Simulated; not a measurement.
# O6V2B2, BLYP: a self-consistent calculation at fixed positions

Program: an electronic-structure code (development build), plane waves with its own PAW datasets. The cell is strained, with displaced atoms. It was generated, and needn't be a real material. It carries a charge of -2 e.

## Input

Lengths are in Å, energies in eV and positions fractional. Keys for the starting density, mixing and convergence are left out.

```yaml
crystal:
  lattice:
    - [2.340931, 4.028979, 0.071234]
    - [-2.236632, 3.968762, 0.024442]
    - [-2.22242, 1.360665, 4.97895]
  atoms:
    - { symbol: O, position: [0.911215, 0.521909, 0.758347] }
    - { symbol: O, position: [0.602477, 0.133612, 0.783865] }
    - { symbol: O, position: [0.196355, 0.826782, 0.74932] }
    - { symbol: O, position: [0.079334, 0.428617, 0.266507] }
    - { symbol: O, position: [0.438239, 0.831434, 0.226687] }
    - { symbol: O, position: [0.763419, 0.170501, 0.269798] }
    - { symbol: V, position: [0.001257, 0.014128, 0.010331] }
    - { symbol: V, position: [0.486054, 0.036274, 0.455989] }
    - { symbol: B, position: [0.251204, 0.471625, 0.772897] }
    - { symbol: B, position: [0.729029, 0.518275, 0.255053] }
kpoints:
  mp_grid: { grid: [5, 5, 4], shift: [0.0, 0.0, 0.0] }
magnetization:
  spin_polarized: false
scf:
  occupations: { method: fermi_dirac }
  lower_state_search: "off"
hamiltonian:
  pseudopotentials: { kind: paw }
  xc: blyp
total_charge: -2
basis:
  ecutwfc: 420
```

## Result

- Free energy: -9547.4467 eV per cell, -954.7447 eV per atom (its zero depends on the PAW datasets)
- Energy extrapolated to zero smearing: -9547.2709 eV per cell
- Valence electrons: 70
- k-points at the start of the run: 51
- Spin: not polarised

Electrons near each atom are the smooth valence density's integral over a sphere (radii in Å: O 0.95, V 1.40, B 1.15). The spheres may overlap, only waves up to 11 Å⁻¹ are summed, and the values aren't ionic charges.

| Atom | Electrons |
|---|---|
| O 1 | 5.90 |
| O 2 | 5.83 |
| O 3 | 5.91 |
| O 4 | 6.00 |
| O 5 | 6.07 |
| O 6 | 6.00 |
| V 7 | 13.25 |
| V 8 | 13.68 |
| B 9 | 4.22 |
| B 10 | 5.00 |

Long-wave Fourier components of the smooth valence density, as the integral over the cell of the density times exp(-iG·r), in electrons:

| h k l | d, Å | Re | Im |
|---|---|---|---|
| 0 0 1 | 4.985 | 1.59 | -3.58 |
| 1 0 0 | 3.907 | 1.94 | 0.75 |
| 1 1 0 | 3.839 | -1.28 | -0.10 |
| 0 1 1 | 3.794 | -2.56 | -0.98 |
| 1 1 1 | 3.559 | 10.3 | 0.69 |
| 1 0 -1 | 3.496 | 13.8 | -3.26 |
| 0 1 0 | 3.485 | 16.3 | -3.79 |
| 1 0 1 | 2.777 | 15.9 | 3.89 |
| 0 1 2 | 2.701 | 20.0 | 0.71 |
| 1 1 -1 | 2.699 | 20.5 | -3.97 |
| 0 0 2 | 2.492 | -11.0 | 5.91 |
| 1 1 2 | 2.422 | -1.77 | -4.23 |
| 0 1 -1 | 2.386 | 4.12 | 3.47 |
| 1 0 -2 | 2.366 | 0.90 | 2.18 |

This state isn't known to be the ground state.
